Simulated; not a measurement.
# Sr2O6NH3, LDA: a self-consistent calculation at fixed positions

Program: an electronic-structure code (development build), plane waves with its own PAW datasets. The cell is strained, with displaced atoms. It was generated, and needn't be a real material.

## Input

Lengths are in Å, energies in eV and positions fractional. Keys for the starting density, mixing and convergence are left out.

```yaml
crystal:
  lattice:
    - [3.268541, 5.600809, -0.068845]
    - [-3.33685, 5.640247, -0.043068]
    - [-0.013891, -0.034818, 3.550177]
  atoms:
    - { symbol: Sr, position: [0.665065, 0.676505, 0.988145] }
    - { symbol: Sr, position: [0.338034, 0.327442, 0.998597] }
    - { symbol: O, position: [0.997288, 0.187298, 0.002973] }
    - { symbol: O, position: [0.185388, 0.807965, 0.986683] }
    - { symbol: O, position: [0.811511, 0.996685, 0.001548] }
    - { symbol: "N", position: [0.007454, 0.995705, 0.993884] }
    - { symbol: O, position: [0.445713, 0.010723, 0.511284] }
    - { symbol: O, position: [0.002666, 0.540761, 0.520622] }
    - { symbol: O, position: [0.54121, 0.457434, 0.516295] }
    - { symbol: H, position: [0.318342, 0.999486, 0.509568] }
    - { symbol: H, position: [0.007774, 0.694969, 0.494389] }
    - { symbol: H, position: [0.695556, 0.302522, 0.506951] }
kpoints:
  mp_grid: { grid: [3, 3, 5], shift: [0.5, 0.0, 0.0] }
magnetization:
  spin_polarized: false
scf:
  occupations: { method: fermi_dirac, width: 0.013 }
  lower_state_search: "off"
hamiltonian:
  pseudopotentials: { kind: paw }
  xc: lda
basis:
  ecutwfc: 420
```

## Result

- Free energy: -10644.8000 eV per cell, -887.0667 eV per atom (its zero depends on the PAW datasets)
- Energy extrapolated to zero smearing: -10644.8000 eV per cell
- Valence electrons: 64
- k-points at the start of the run: 23
- Spin: not polarised

Electrons near each atom are the smooth valence density's integral over a sphere (radii in Å: Sr 1.40, O 0.95, N 1.02, H 0.66). The spheres may overlap, only waves up to 11 Å⁻¹ are summed, and the values aren't ionic charges.

| Atom | Electrons |
|---|---|
| Sr 1 | 8.07 |
| Sr 2 | 8.09 |
| O 3 | 6.02 |
| O 4 | 6.06 |
| O 5 | 5.95 |
| N 6 | 6.97 |
| O 7 | 5.92 |
| O 8 | 5.74 |
| O 9 | 5.75 |
| H 10 | 1.38 |
| H 11 | 0.90 |
| H 12 | 0.92 |

Long-wave Fourier components of the smooth valence density, as its integral over the cell times exp(-iG·r), in electrons:

| h k l | d, Å | Re | Im |
|---|---|---|---|
| 0 1 0 | 5.725 | 1.64 | -0.10 |
| 1 0 0 | 5.664 | 0.94 | -0.51 |
| 1 1 0 | 5.619 | 0.67 | 0.55 |
| 0 0 1 | 3.550 | 12.3 | 2.41 |
| 1 -1 0 | 3.302 | 7.82 | -1.71 |
| 1 2 0 | 3.276 | 7.08 | -1.03 |
| 2 1 0 | 3.242 | 7.74 | 1.12 |
| 1 0 -1 | 3.031 | 9.92 | 0.73 |
| 1 1 -1 | 3.028 | 9.76 | 0.48 |
| 0 1 -1 | 3.021 | 11.1 | 1.28 |
| 0 1 1 | 3.013 | 9.72 | -0.06 |
| 1 0 1 | 2.985 | 10.1 | 0.24 |
| 1 1 1 | 2.974 | 10.0 | 0.12 |
| 0 2 0 | 2.862 | 7.36 | -0.24 |

This state isn't known to be the ground state.
